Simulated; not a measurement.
# Pd7Si4Zn3, a composed functional: a self-consistent calculation at fixed positions

Program: an electronic-structure code (development build), plane waves with its own PAW datasets. The cell is a known structure type with other elements put in, at an estimated volume. It was generated, and needn't be a real material.

## Input

Lengths are in Å, energies in eV and positions fractional. Keys for the starting density, mixing and convergence are left out.

```yaml
crystal:
  lattice:
    - [5.678715, 3.278605, 1.723333]
    - [-5.678715, 3.278605, 1.723333]
    - [0.0, -6.55722, 1.723333]
  atoms:
    - { symbol: Pd, position: [0.54, 0.54, 0.54] }
    - { symbol: Si, position: [0.467, 0.648, 0.879] }
    - { symbol: Si, position: [0.879, 0.467, 0.648] }
    - { symbol: Si, position: [0.648, 0.879, 0.467] }
    - { symbol: Si, position: [0.056, 0.056, 0.056] }
    - { symbol: Pd, position: [0.851, 0.592, 0.028] }
    - { symbol: Pd, position: [0.028, 0.851, 0.592] }
    - { symbol: Pd, position: [0.592, 0.028, 0.851] }
    - { symbol: Zn, position: [0.539, 0.371, 0.097] }
    - { symbol: Zn, position: [0.097, 0.539, 0.371] }
    - { symbol: Zn, position: [0.371, 0.097, 0.539] }
    - { symbol: Pd, position: [0.136, 0.383, 0.974] }
    - { symbol: Pd, position: [0.974, 0.136, 0.383] }
    - { symbol: Pd, position: [0.383, 0.974, 0.136] }
kpoints:
  mp_grid: { grid: [4, 4, 4], shift: [0.5, 0.5, 0.5] }
magnetization:
  spin_polarized: false
scf:
  occupations: { method: fermi_dirac }
  lower_state_search: "off"
hamiltonian:
  pseudopotentials: { kind: paw }
  xc: { exchange: { rpbe: 0.41, slater: 0.59 }, correlation: lda }
basis:
  ecutwfc: 420
```

## Result

- Free energy: -60838.6326 eV per cell, -4345.6166 eV per atom (its zero depends on the PAW datasets)
- Energy extrapolated to zero smearing: -60838.5502 eV per cell
- Valence electrons: 178
- k-points at the start of the run: 12
- Spin: not polarised

Electrons near each atom are the smooth valence density's integral over a sphere (radii in Å: Pd 1.40, Si 1.40, Zn 1.40). The spheres may overlap, only waves up to 11 Å⁻¹ are summed, and the values aren't ionic charges.

| Atom | Electrons |
|---|---|
| Pd 1 | 17.70 |
| Si 2 | 3.47 |
| Si 3 | 3.47 |
| Si 4 | 3.47 |
| Si 5 | 3.64 |
| Pd 6 | 17.62 |
| Pd 7 | 17.62 |
| Pd 8 | 17.62 |
| Zn 9 | 11.66 |
| Zn 10 | 11.66 |
| Zn 11 | 11.66 |
| Pd 12 | 17.57 |
| Pd 13 | 17.57 |
| Pd 14 | 17.57 |

Long-wave Fourier components of the smooth valence density, as its integral over the cell times exp(-iG·r), in electrons:

| h k l | d, Å | Re | Im |
|---|---|---|---|
| 1 -1 0 | 5.679 | -1.78 | -15.3 |
| 0 1 -1 | 5.679 | -1.78 | -15.3 |
| 1 0 -1 | 5.679 | -1.78 | 15.3 |
| 0 0 1 | 4.576 | 1.69 | -6.08 |
| 0 1 0 | 4.576 | 1.69 | -6.08 |
| 1 0 0 | 4.576 | 1.69 | -6.08 |
| 1 1 -1 | 3.563 | -24.0 | 2.65 |
| 1 -1 1 | 3.563 | -24.0 | 2.65 |
| 1 -1 -1 | 3.563 | -24.0 | -2.65 |
| 1 -2 1 | 3.279 | 1.04 | 6.19 |
| 2 -1 -1 | 3.279 | 1.04 | -6.19 |
| 1 1 -2 | 3.279 | 1.04 | 6.19 |
| 0 2 -1 | 3.018 | 11.3 | 23.0 |
| 1 -2 0 | 3.018 | -38.3 | -2.53 |

This state isn't known to be the ground state.
